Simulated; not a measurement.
# Pt4O4Co2, r2SCAN +U: a self-consistent calculation at fixed positions

Program: an electronic-structure code (development build), plane waves with its own PAW datasets. The cell is a known structure type with other elements put in, at an estimated volume. It was generated, and needn't be a real material.

## Input

Lengths are in Å, energies in eV and positions fractional. Keys for the starting density, mixing and convergence are left out.

```yaml
crystal:
  lattice:
    - [2.7476663, 0.0, 0.0]
    - [-2.7476663, 4.75910233, 0.0]
    - [-1.37383315, 0.79318405, 7.56993576]
  atoms:
    - { symbol: Pt, position: [0.2137, 0.39315, 0.6411] }
    - { symbol: Pt, position: [0.2137, 0.89315, 0.6411] }
    - { symbol: Pt, position: [0.7863, 0.10685, 0.3589] }
    - { symbol: Pt, position: [0.7863, 0.60685, 0.3589] }
    - { symbol: O, position: [0.3762, 0.3119, 0.1286] }
    - { symbol: O, position: [0.3762, 0.8119, 0.1286] }
    - { symbol: O, position: [0.6238, 0.1881, 0.8714] }
    - { symbol: O, position: [0.6238, 0.6881, 0.8714] }
    - { symbol: Co, position: [0.0, 0.0, 0.0] }
    - { symbol: Co, position: [0.0, 0.5, 0.0] }
kpoints:
  mp_grid: { grid: [7, 4, 3], shift: [0.0, 0.5, 0.0] }
magnetization:
  spin_polarized: true
scf:
  occupations: { method: fermi_dirac }
hamiltonian:
  pseudopotentials: { kind: paw }
  xc: r2scan
  hubbard:
    projectors: all-electron-ortho-atomic
    sites: [{ species: Co, l: d, u_eff: 6.2 }]
basis:
  ecutwfc: 500
```

## Result

- Free energy: -62669.8538 eV per cell, -6266.9854 eV per atom (its zero depends on the PAW datasets)
- Energy extrapolated to zero smearing: -62669.7739 eV per cell
- Valence electrons: 130
- k-points at the start of the run: 42
- Spin: collinear
- Total spin moment of the cell: about 1.2 μB

Electrons near each atom are the smooth valence density's integral over a sphere (radii in Å: Pt 1.40, O 0.95, Co 1.39). The spheres may overlap, only waves up to 11 Å⁻¹ are summed, and the values aren't ionic charges. The spin moments are the program's own, from other spheres that don't overlap.

| Atom | Electrons | Spin moment, μB |
|---|---|---|
| Pt 1 | 17.18 | -0.73 |
| Pt 2 | 17.18 | -0.73 |
| Pt 3 | 17.18 | -0.73 |
| Pt 4 | 17.18 | -0.73 |
| O 5 | 5.88 | -0.17 |
| O 6 | 5.88 | -0.17 |
| O 7 | 5.88 | -0.17 |
| O 8 | 5.88 | -0.17 |
| Co 9 | 18.52 | 2.25 |
| Co 10 | 18.52 | 2.25 |

Long-wave Fourier components of the smooth valence density, as its integral over the cell times exp(-iG·r), in electrons:

| h k l | d, Å | Re | Im |
|---|---|---|---|
| 0 0 1 | 7.570 | 6.13 | 0.00 |
| 0 0 2 | 3.785 | 16.7 | 0.00 |
| 0 0 3 | 2.523 | 42.9 | 0.00 |
| 0 2 0 | 2.367 | 18.8 | 0.00 |
| 1 0 0 | 2.367 | 18.8 | 0.00 |
| 1 -2 -1 | 2.367 | 18.8 | 0.00 |
| 0 2 1 | 2.329 | -7.44 | 0.00 |
| 1 0 -1 | 2.329 | -7.45 | 0.00 |
| 1 -2 0 | 2.329 | -7.47 | 0.00 |
| 0 2 -1 | 2.195 | 25.1 | 0.00 |
| 1 0 1 | 2.195 | 25.1 | 0.00 |
| 1 -2 -2 | 2.195 | 25.1 | 0.00 |
| 0 2 2 | 2.108 | 55.0 | 0.00 |
| 1 0 -2 | 2.108 | 55.0 | 0.00 |

This state isn't known to be the ground state.
